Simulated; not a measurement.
# YbCoGa5Pr3InO, PBE: a self-consistent calculation at fixed positions

Program: an electronic-structure code (development build), plane waves with its own PAW datasets. The cell is a stack of two films. It was generated, and needn't be a real material.

## Input

Lengths are in Å, energies in eV and positions fractional. Keys for the starting density, mixing and convergence are left out.

```yaml
crystal:
  lattice:
    - [4.503574, -0.029747, 0.129151]
    - [0.029747, -4.848015, 0.045254]
    - [0.342375, -0.119966, 11.722159]
  atoms:
    - { symbol: Yb, position: [0.670413, 0.247678, 0.070067] }
    - { symbol: Co, position: [0.672366, 0.27853, 0.311068] }
    - { symbol: Ga, position: [0.137842, 0.742051, 0.065221] }
    - { symbol: Ga, position: [0.634589, 0.759448, 0.207672] }
    - { symbol: Ga, position: [0.156078, 0.257689, 0.218223] }
    - { symbol: Ga, position: [0.662424, 0.749794, 0.387348] }
    - { symbol: Ga, position: [0.143253, 0.264131, 0.391752] }
    - { symbol: Pr, position: [0.018319, 0.17654, 0.826152] }
    - { symbol: Pr, position: [0.946749, 0.632971, 0.598328] }
    - { symbol: Pr, position: [0.468688, 0.190615, 0.591528] }
    - { symbol: In, position: [0.44396, 0.661112, 0.843422] }
    - { symbol: O, position: [0.923126, 0.164018, 0.614289] }
kpoints:
  mp_grid: { grid: [4, 4, 2], shift: [0.5, 0.0, 0.5] }
magnetization:
  spin_polarized: false
scf:
  occupations: { method: fermi_dirac }
  lower_state_search: "off"
hamiltonian:
  pseudopotentials: { kind: paw }
  xc: pbe
basis:
  ecutwfc: 420
```

## Result

- Free energy: -64805.6561 eV per cell, -5400.4713 eV per atom (its zero depends on the PAW datasets)
- Energy extrapolated to zero smearing: -64805.0026 eV per cell
- Valence electrons: 164
- k-points at the start of the run: 16
- Spin: not polarised

Electrons near each atom are the smooth valence density's integral over a sphere (radii in Å: Yb 1.40, Co 1.39, Ga 1.40, Pr 1.40, In 1.40, O 0.95). The spheres may overlap, only waves up to 11 Å⁻¹ are summed, and the values aren't ionic charges.

| Atom | Electrons |
|---|---|
| Yb 1 | 22.12 |
| Co 2 | 16.85 |
| Ga 3 | 11.87 |
| Ga 4 | 12.28 |
| Ga 5 | 12.48 |
| Ga 6 | 12.28 |
| Ga 7 | 12.48 |
| Pr 8 | 10.46 |
| Pr 9 | 10.61 |
| Pr 10 | 10.73 |
| In 11 | 11.51 |
| O 12 | 5.74 |

Long-wave Fourier components of the smooth valence density, as its integral over the cell times exp(-iG·r), in electrons:

| h k l | d, Å | Re | Im |
|---|---|---|---|
| 0 0 1 | 11.706 | 0.72 | -32.3 |
| 0 0 2 | 5.853 | -8.13 | -7.46 |
| 0 1 0 | 4.847 | -5.36 | -29.6 |
| 0 1 1 | 4.509 | -13.6 | 6.59 |
| 1 0 0 | 4.498 | -6.08 | 21.2 |
| 0 1 -1 | 4.449 | 14.6 | 2.33 |
| 1 0 1 | 4.282 | 11.7 | 8.88 |
| 1 0 -1 | 4.120 | -22.2 | -12.4 |
| 0 0 3 | 3.902 | 7.17 | -4.66 |
| 0 1 2 | 3.768 | -2.17 | -0.14 |
| 0 1 -2 | 3.699 | 4.44 | 9.04 |
| 1 0 2 | 3.670 | 8.47 | -7.33 |
| 1 0 -2 | 3.471 | -0.80 | 5.66 |
| 1 1 0 | 3.317 | 6.32 | -7.00 |

This state isn't known to be the ground state.
